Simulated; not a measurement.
# Zn2Ca2N2, a composed functional: a self-consistent calculation at fixed positions

Program: an electronic-structure code (development build), plane waves with its own PAW datasets. The cell is a known structure type with other elements put in, at an estimated volume, with no exact symmetry. It was generated, and needn't be a real material.

## Input

Lengths are in Å, energies in eV and positions fractional. Keys for the starting density, mixing and convergence are left out.

```yaml
crystal:
  lattice:
    - [3.42831264, -0.0727571, -0.00119961]
    - [-0.0727571, 3.46652244, -0.01831965]
    - [-0.0025387, -0.03878486, 7.1948318]
  atoms:
    - { symbol: Zn, position: [0.962435, 0.542027, 0.119158] }
    - { symbol: Zn, position: [0.497538, 0.999599, 0.927227] }
    - { symbol: Ca, position: [0.024875, 0.532875, 0.635324] }
    - { symbol: Ca, position: [0.474938, 0.952624, 0.355484] }
    - { symbol: "N", position: [0.002109, 0.501991, 0.330852] }
    - { symbol: "N", position: [0.428823, 0.020716, 0.634839] }
kpoints:
  mp_grid: { grid: [5, 5, 3], shift: [0.0, 0.0, 0.5] }
magnetization:
  spin_polarized: false
scf:
  occupations: { method: gaussian, width: 0.0359 }
  lower_state_search: "off"
hamiltonian:
  pseudopotentials: { kind: paw }
  xc: { exchange: r2scan, correlation: pbe }
basis:
  ecutwfc: 500
```

## Result

- Free energy: -11063.8314 eV per cell, -1843.9719 eV per atom (its zero depends on the PAW datasets)
- Energy extrapolated to zero smearing: -11063.8308 eV per cell
- Valence electrons: 54
- k-points at the start of the run: 38
- Spin: not polarised

Electrons near each atom are the smooth valence density's integral over a sphere (radii in Å: Zn 1.40, Ca 1.40, N 1.02). The spheres may overlap, only waves up to 11 Å⁻¹ are summed, and the values aren't ionic charges.

| Atom | Electrons |
|---|---|
| Zn 1 | 12.54 |
| Zn 2 | 11.17 |
| Ca 3 | 8.92 |
| Ca 4 | 9.04 |
| N 5 | 5.27 |
| N 6 | 4.90 |

Long-wave Fourier components of the smooth valence density, as its integral over the cell times exp(-iG·r), in electrons:

| h k l | d, Å | Re | Im |
|---|---|---|---|
| 0 0 1 | 7.194 | 1.30 | -3.57 |
| 0 0 2 | 3.597 | 1.28 | -2.65 |
| 0 1 0 | 3.464 | 0.17 | 5.12 |
| 1 0 0 | 3.426 | 0.14 | -1.73 |
| 0 1 -1 | 3.134 | -1.02 | -6.47 |
| 0 1 1 | 3.108 | 3.74 | 6.78 |
| 1 0 -1 | 3.095 | -3.99 | 9.81 |
| 1 0 1 | 3.092 | 1.05 | -2.56 |
| 0 1 -2 | 2.509 | 3.65 | -17.2 |
| 1 -1 0 | 2.489 | -28.9 | -4.85 |
| 1 0 -2 | 2.482 | -5.38 | 17.8 |
| 0 1 2 | 2.482 | 5.90 | 16.5 |
| 1 0 2 | 2.480 | -4.12 | -16.7 |
| 0 0 3 | 2.398 | 10.2 | 3.98 |

This state isn't known to be the ground state.
